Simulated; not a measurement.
# SnPr, r2SCAN: a self-consistent calculation at fixed positions

Program: an electronic-structure code (development build), plane waves with its own PAW datasets. The cell is a known structure type with other elements put in, then strained and with its atoms displaced. It was generated, and needn't be a real material.

## Input

Lengths are in Å, energies in eV and positions fractional. Keys for the starting density, mixing and convergence are left out.

```yaml
crystal:
  lattice:
    - [-0.010504, 2.83456, 2.842088]
    - [2.888883, -0.073614, 2.905198]
    - [2.829955, 2.838742, -0.014686]
  atoms:
    - { symbol: Sn, position: [0.437259, 0.517917, 0.537439] }
    - { symbol: Pr, position: [0.056179, 0.953175, 0.011108] }
kpoints:
  mp_grid: { grid: [6, 5, 5], shift: [0.5, 0.0, 0.0] }
magnetization:
  spin_polarized: true
scf:
  occupations: { method: fermi_dirac }
hamiltonian:
  pseudopotentials: { kind: paw }
  xc: r2scan
basis:
  ecutwfc: 500
```

## Result

- Free energy: -12986.1773 eV per cell, -6493.0886 eV per atom (its zero depends on the PAW datasets)
- Energy extrapolated to zero smearing: -12986.1414 eV per cell
- Valence electrons: 27
- k-points at the start of the run: 75
- Spin: collinear
- Total spin moment of the cell: about 1.9 μB

Electrons near each atom are the smooth valence density's integral over a sphere (radii in Å: Sn 1.40, Pr 1.40). The spheres may overlap, only waves up to 11 Å⁻¹ are summed, and the values aren't ionic charges. The spin moments are the program's own, from other spheres that don't overlap.

| Atom | Electrons | Spin moment, μB |
|---|---|---|
| Sn 1 | 12.78 | 0.00 |
| Pr 2 | 10.79 | 1.84 |

Long-wave Fourier components of the smooth valence density, as its integral over the cell times exp(-iG·r), in electrons:

| h k l | d, Å | Re | Im |
|---|---|---|---|
| 0 1 0 | 3.393 | -2.72 | 2.95 |
| 0 0 1 | 3.301 | -2.27 | 1.63 |
| 1 0 0 | 3.295 | -2.23 | -5.65 |
| 1 1 1 | 3.279 | -2.55 | -1.22 |
| 1 1 0 | 2.880 | 12.8 | 1.91 |
| 1 0 1 | 2.872 | 12.5 | -0.84 |
| 0 1 1 | 2.864 | 12.4 | -1.57 |
| 0 1 -1 | 2.061 | 7.75 | 1.59 |
| 1 -1 0 | 2.053 | 6.69 | 1.01 |
| 1 2 1 | 2.047 | 7.82 | 0.08 |
| 1 0 -1 | 2.014 | 6.56 | 2.36 |
| 2 1 1 | 2.007 | 6.83 | 1.07 |
| 1 1 2 | 2.004 | 7.49 | -1.46 |
| 1 2 0 | 1.760 | -2.73 | -0.34 |

This state isn't known to be the ground state. An open f shell has many self-consistent states, and a run often ends in a higher one.
